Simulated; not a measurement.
# Ag4Hg2S4, r2SCAN: a self-consistent calculation at fixed positions

Program: an electronic-structure code (development build), plane waves with its own PAW datasets. The cell is a crystal's, with a point defect. It was generated, and needn't be a real material.

## Input

Lengths are in Å, energies in eV and positions fractional. Keys for the starting density, mixing and convergence are left out.

```yaml
crystal:
  lattice:
    - [4.012619, 0.002191, 0.003658]
    - [0.004341, 7.946604, 0.003812]
    - [-1.91879, 0.001944, 6.238033]
  atoms:
    - { symbol: Ag, position: [0.615458, 0.174829, 0.41256] }
    - { symbol: Ag, position: [0.364775, 0.658034, 0.075055] }
    - { symbol: Ag, position: [0.337831, 0.851695, 0.612638] }
    - { symbol: Ag, position: [0.603722, 0.339419, 0.915997] }
    - { symbol: Hg, position: [0.924634, 0.01108, 0.974774] }
    - { symbol: S, position: [0.978024, 0.488796, 0.464538] }
    - { symbol: Hg, position: [0.187108, 0.355221, 0.245608] }
    - { symbol: S, position: [0.778105, 0.849247, 0.246778] }
    - { symbol: S, position: [0.810876, 0.624113, 0.788496] }
    - { symbol: S, position: [0.215829, 0.130414, 0.725993] }
kpoints:
  mp_grid: { grid: [5, 3, 3], shift: [0.5, 0.0, 0.0] }
magnetization:
  spin_polarized: false
scf:
  occupations: { method: fermi_dirac }
  lower_state_search: "off"
hamiltonian:
  pseudopotentials: { kind: paw }
  xc: r2scan
total_charge: -1
basis:
  ecutwfc: 500
```

## Result

- Free energy: -61679.5720 eV per cell, -6167.9572 eV per atom (its zero depends on the PAW datasets)
- Energy extrapolated to zero smearing: -61679.5263 eV per cell
- Valence electrons: 141
- k-points at the start of the run: 23
- Spin: not polarised

Electrons near each atom are the smooth valence density's integral over a sphere (radii in Å: Ag 1.40, Hg 1.40, S 1.32). The spheres may overlap, only waves up to 11 Å⁻¹ are summed, and the values aren't ionic charges.

| Atom | Electrons |
|---|---|
| Ag 1 | 18.29 |
| Ag 2 | 18.21 |
| Ag 3 | 18.03 |
| Ag 4 | 18.17 |
| Hg 5 | 18.70 |
| S 6 | 5.52 |
| Hg 7 | 19.19 |
| S 8 | 5.45 |
| S 9 | 5.30 |
| S 10 | 5.50 |

Long-wave Fourier components of the smooth valence density, as its integral over the cell times exp(-iG·r), in electrons:

| h k l | d, Å | Re | Im |
|---|---|---|---|
| 0 1 0 | 7.947 | 4.18 | -13.8 |
| 0 0 1 | 6.240 | 16.0 | -8.25 |
| 0 1 1 | 4.910 | -21.6 | 15.8 |
| 0 1 -1 | 4.905 | 2.44 | -10.3 |
| 0 2 0 | 3.973 | -11.9 | 11.1 |
| 1 0 0 | 3.836 | -14.7 | -7.87 |
| 1 0 -1 | 3.803 | 13.3 | 9.91 |
| 1 1 0 | 3.457 | 24.3 | 10.2 |
| 1 -1 0 | 3.453 | -9.23 | 9.00 |
| 1 1 -1 | 3.432 | 10.4 | -8.41 |
| 1 -1 -1 | 3.429 | 4.24 | 16.6 |
| 0 2 1 | 3.353 | 6.44 | 3.57 |
| 0 2 -1 | 3.350 | 13.4 | -9.98 |
| 0 0 2 | 3.120 | 15.9 | 4.40 |

This state isn't known to be the ground state.
